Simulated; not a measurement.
# Cl6Tl2Pb2, PBE: a self-consistent calculation at fixed positions

Program: an electronic-structure code (development build), plane waves with its own PAW datasets. The cell is a known structure type with other elements put in, at an estimated volume. It was generated, and needn't be a real material.

## Input

Lengths are in Å, energies in eV and positions fractional. Keys for the starting density, mixing and convergence are left out.

```yaml
crystal:
  lattice:
    - [4.180371, 0.0, 0.0]
    - [2.090185, -6.727008, 0.0]
    - [0.0, 0.0, -10.717115]
  atoms:
    - { symbol: Cl, position: [0.9224, 0.1552, 0.75] }
    - { symbol: Cl, position: [0.0776, 0.8448, 0.25] }
    - { symbol: Tl, position: [0.2489, 0.5022, 0.75] }
    - { symbol: Tl, position: [0.7511, 0.4978, 0.25] }
    - { symbol: Cl, position: [0.6436, 0.7128, 0.9435] }
    - { symbol: Cl, position: [0.3564, 0.2872, 0.4435] }
    - { symbol: Cl, position: [0.3564, 0.2872, 0.0565] }
    - { symbol: Cl, position: [0.6436, 0.7128, 0.5565] }
    - { symbol: Pb, position: [0.0, 0.0, 0.0] }
    - { symbol: Pb, position: [0.0, 0.0, 0.5] }
kpoints:
  mp_grid: { grid: [5, 3, 2], shift: [0.5, 0.5, 0.0] }
magnetization:
  spin_polarized: false
scf:
  occupations: { method: fermi_dirac }
  lower_state_search: "off"
hamiltonian:
  pseudopotentials: { kind: paw }
  xc: pbe
basis:
  ecutwfc: 420
```

## Result

- Free energy: -53189.2325 eV per cell, -5318.9232 eV per atom (its zero depends on the PAW datasets)
- Energy extrapolated to zero smearing: -53189.2325 eV per cell
- Valence electrons: 96
- k-points at the start of the run: 16
- Spin: not polarised

Electrons near each atom are the smooth valence density's integral over a sphere (radii in Å: Cl 1.28, Tl 1.40, Pb 1.40). The spheres may overlap, only waves up to 11 Å⁻¹ are summed, and the values aren't ionic charges.

| Atom | Electrons |
|---|---|
| Cl 1 | 6.19 |
| Cl 2 | 6.19 |
| Tl 3 | 11.12 |
| Tl 4 | 11.12 |
| Cl 5 | 6.18 |
| Cl 6 | 6.18 |
| Cl 7 | 6.18 |
| Cl 8 | 6.18 |
| Pb 9 | 11.79 |
| Pb 10 | 11.79 |

Long-wave Fourier components of the smooth valence density, as the integral over the cell of the density times exp(-iG·r), in electrons:

| h k l | d, Å | Re | Im |
|---|---|---|---|
| 0 1 0 | 6.727 | 2.72 | 0.00 |
| 0 1 1 | 5.698 | 1.46 | 0.00 |
| 0 1 -1 | 5.698 | -1.46 | 0.00 |
| 0 0 2 | 5.359 | 7.25 | 0.00 |
| 0 1 2 | 4.191 | 28.3 | 0.00 |
| 0 1 -2 | 4.191 | 28.3 | 0.00 |
| 1 0 0 | 3.992 | 15.3 | 0.00 |
| 1 1 0 | 3.992 | 15.3 | 0.00 |
| 1 0 1 | 3.741 | 7.57 | 0.00 |
| 1 0 -1 | 3.741 | -7.57 | 0.00 |
| 1 1 1 | 3.741 | -7.57 | 0.00 |
| 1 1 -1 | 3.741 | 7.57 | 0.00 |
| 0 2 0 | 3.364 | 14.3 | 0.00 |
| 0 2 1 | 3.209 | 9.99 | 0.00 |

This state isn't known to be the ground state.
